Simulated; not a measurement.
# SeBi2Be5, PBE: a self-consistent calculation at fixed positions

Program: an electronic-structure code (development build), plane waves with its own PAW datasets. The cell is a crystal's, with a point defect. It was generated, and needn't be a real material.

## Input

Lengths are in Å, energies in eV and positions fractional. Keys for the starting density, mixing and convergence are left out.

```yaml
crystal:
  lattice:
    - [-0.044627, 3.981275, 3.825586]
    - [4.042448, -0.126086, 3.907045]
    - [3.94046, 3.960746, -0.024098]
  atoms:
    - { symbol: Se, position: [0.989071, 0.00498, 0.005982] }
    - { symbol: Bi, position: [0.254054, 0.244465, 0.22298] }
    - { symbol: Bi, position: [0.78, 0.73864, 0.700873] }
    - { symbol: Be, position: [0.754698, 0.254228, 0.293708] }
    - { symbol: Be, position: [0.233928, 0.778213, 0.251103] }
    - { symbol: Be, position: [0.268923, 0.758435, 0.745923] }
    - { symbol: Be, position: [0.787738, 0.27508, 0.709564] }
    - { symbol: Be, position: [0.738562, 0.769824, 0.249835] }
kpoints:
  mp_grid: { grid: [4, 4, 4], shift: [0.5, 0.5, 0.0] }
magnetization:
  spin_polarized: true
scf:
  occupations: { method: gaussian, width: 0.0235 }
hamiltonian:
  pseudopotentials: { kind: paw }
  xc: pbe
total_charge: 1
basis:
  ecutwfc: 420
```

## Result

- Free energy: -30729.3037 eV per cell, -3841.1630 eV per atom (its zero depends on the PAW datasets)
- Energy extrapolated to zero smearing: -30729.3033 eV per cell
- Valence electrons: 55
- k-points at the start of the run: 32
- Spin: collinear, with every site's spin moment under 0.01 μB

Electrons near each atom are the smooth valence density's integral over a sphere (radii in Å: Se 1.40, Bi 1.40, Be 1.31). The spheres may overlap, only waves up to 11 Å⁻¹ are summed, and the values aren't ionic charges.

| Atom | Electrons |
|---|---|
| Se 1 | 15.75 |
| Bi 2 | 12.92 |
| Bi 3 | 12.98 |
| Be 4 | 1.74 |
| Be 5 | 2.02 |
| Be 6 | 1.81 |
| Be 7 | 1.92 |
| Be 8 | 2.21 |

Long-wave Fourier components of the smooth valence density, as its integral over the cell times exp(-iG·r), in electrons:

| h k l | d, Å | Re | Im |
|---|---|---|---|
| 0 1 0 | 4.706 | 13.1 | 0.72 |
| 1 0 0 | 4.578 | 15.2 | 1.85 |
| 0 0 1 | 4.551 | 11.0 | -1.98 |
| 1 1 1 | 4.514 | 13.2 | 1.16 |
| 1 0 1 | 4.031 | -6.72 | -2.75 |
| 0 1 1 | 4.011 | -5.82 | -6.62 |
| 1 1 0 | 3.877 | -4.83 | 1.01 |
| 1 -1 0 | 2.896 | 24.3 | -1.32 |
| 0 1 -1 | 2.832 | 24.6 | -2.16 |
| 1 2 1 | 2.807 | 24.3 | 3.24 |
| 1 1 2 | 2.793 | 22.6 | 5.89 |
| 1 0 -1 | 2.769 | 23.2 | -3.87 |
| 2 1 1 | 2.758 | 24.1 | 1.74 |
| 1 -1 1 | 2.467 | 9.92 | 0.29 |

This state isn't known to be the ground state.
